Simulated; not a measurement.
# Ba3Eu4O9, r2SCAN: a self-consistent calculation at fixed positions

Program: an electronic-structure code (development build), plane waves with its own PAW datasets. The cell is a known structure type with other elements put in, then strained and with its atoms displaced. It was generated, and needn't be a real material.

## Input

Lengths are in Å, energies in eV and positions fractional. Keys for the starting density, mixing and convergence are left out.

```yaml
crystal:
  lattice:
    - [6.383186, -7.0e-06, -0.009525]
    - [-3.191599, 5.507932, 0.000735]
    - [-0.013058, -3.678327, 8.767388]
  atoms:
    - { symbol: Ba, position: [0.991222, 0.005172, 0.011237] }
    - { symbol: Ba, position: [0.159208, 0.327233, 0.506352] }
    - { symbol: Ba, position: [0.613541, 0.183893, 0.762493] }
    - { symbol: Eu, position: [0.4294, 0.851237, 0.306314], spin: 7.0 }
    - { symbol: Eu, position: [0.892898, 0.763753, 0.63527], spin: 7.0 }
    - { symbol: Eu, position: [0.758846, 0.506849, 0.21814], spin: 7.0 }
    - { symbol: Eu, position: [0.315513, 0.63712, 0.939042], spin: 7.0 }
    - { symbol: O, position: [0.179946, 0.223719, 0.790105] }
    - { symbol: O, position: [0.586737, 0.758013, 0.782821] }
    - { symbol: O, position: [0.044278, 0.588508, 0.772815] }
    - { symbol: O, position: [0.144251, 0.754815, 0.449331] }
    - { symbol: O, position: [0.734077, 0.839417, 0.459491] }
    - { symbol: O, position: [0.643607, 0.362557, 0.453932] }
    - { symbol: O, position: [0.071589, 0.482814, 0.140002] }
    - { symbol: O, position: [0.634293, 0.693377, 0.118929] }
    - { symbol: O, position: [0.412896, 0.028373, 0.114311] }
kpoints:
  mp_grid: { grid: [4, 4, 2], shift: [0.5, 0.5, 0.0] }
magnetization:
  spin_polarized: true
scf:
  occupations: { method: fermi_dirac }
hamiltonian:
  pseudopotentials: { kind: paw }
  xc: r2scan
basis:
  ecutwfc: 500
```

## Result

- Free energy: -58153.4937 eV per cell, -3634.5934 eV per atom (its zero depends on the PAW datasets)
- Energy extrapolated to zero smearing: -58153.3812 eV per cell
- Valence electrons: 152
- k-points at the start of the run: 16
- Spin: collinear
- Total spin moment of the cell: about 24.0 μB

Electrons near each atom are the smooth valence density's integral over a sphere (radii in Å: Ba 1.40, Eu 1.40, O 0.95). The spheres may overlap, only waves up to 11 Å⁻¹ are summed, and the values aren't ionic charges. The spin moments are the program's own, from other spheres that don't overlap.

| Atom | Electrons | Spin moment, μB |
|---|---|---|
| Ba 1 | 7.40 | 0.01 |
| Ba 2 | 7.30 | 0.01 |
| Ba 3 | 7.33 | 0.00 |
| Eu 4 | 14.75 | 6.04 |
| Eu 5 | 14.82 | 5.93 |
| Eu 6 | 14.81 | 6.02 |
| Eu 7 | 14.92 | 5.86 |
| O 8 | 5.65 | -0.13 |
| O 9 | 5.66 | -0.06 |
| O 10 | 5.68 | -0.09 |
| O 11 | 5.63 | -0.13 |
| O 12 | 5.63 | -0.13 |
| O 13 | 5.59 | -0.19 |
| O 14 | 5.70 | -0.07 |
| O 15 | 5.70 | -0.09 |
| O 16 | 5.64 | -0.11 |

Long-wave Fourier components of the smooth valence density, as its integral over the cell times exp(-iG·r), in electrons:

| h k l | d, Å | Re | Im |
|---|---|---|---|
| 0 0 1 | 8.765 | 1.55 | -4.14 |
| 1 -1 0 | 5.407 | -6.86 | -0.64 |
| 1 0 0 | 5.401 | -2.18 | 3.59 |
| 0 1 -1 | 5.393 | -9.51 | -4.86 |
| 1 0 -1 | 5.098 | -13.1 | -29.4 |
| 1 -1 1 | 5.088 | -12.3 | 30.5 |
| 0 1 0 | 5.077 | -13.0 | 35.9 |
| 0 0 2 | 4.382 | -8.89 | -1.83 |
| 1 -1 -1 | 4.232 | 2.45 | -1.13 |
| 0 1 -2 | 4.225 | 5.63 | -4.08 |
| 1 0 1 | 4.222 | -0.73 | 2.54 |
| 1 0 -2 | 3.815 | -10.5 | 2.31 |
| 1 -1 2 | 3.805 | -7.15 | -2.25 |
| 0 1 1 | 3.801 | -2.61 | 1.70 |

This state isn't known to be the ground state.
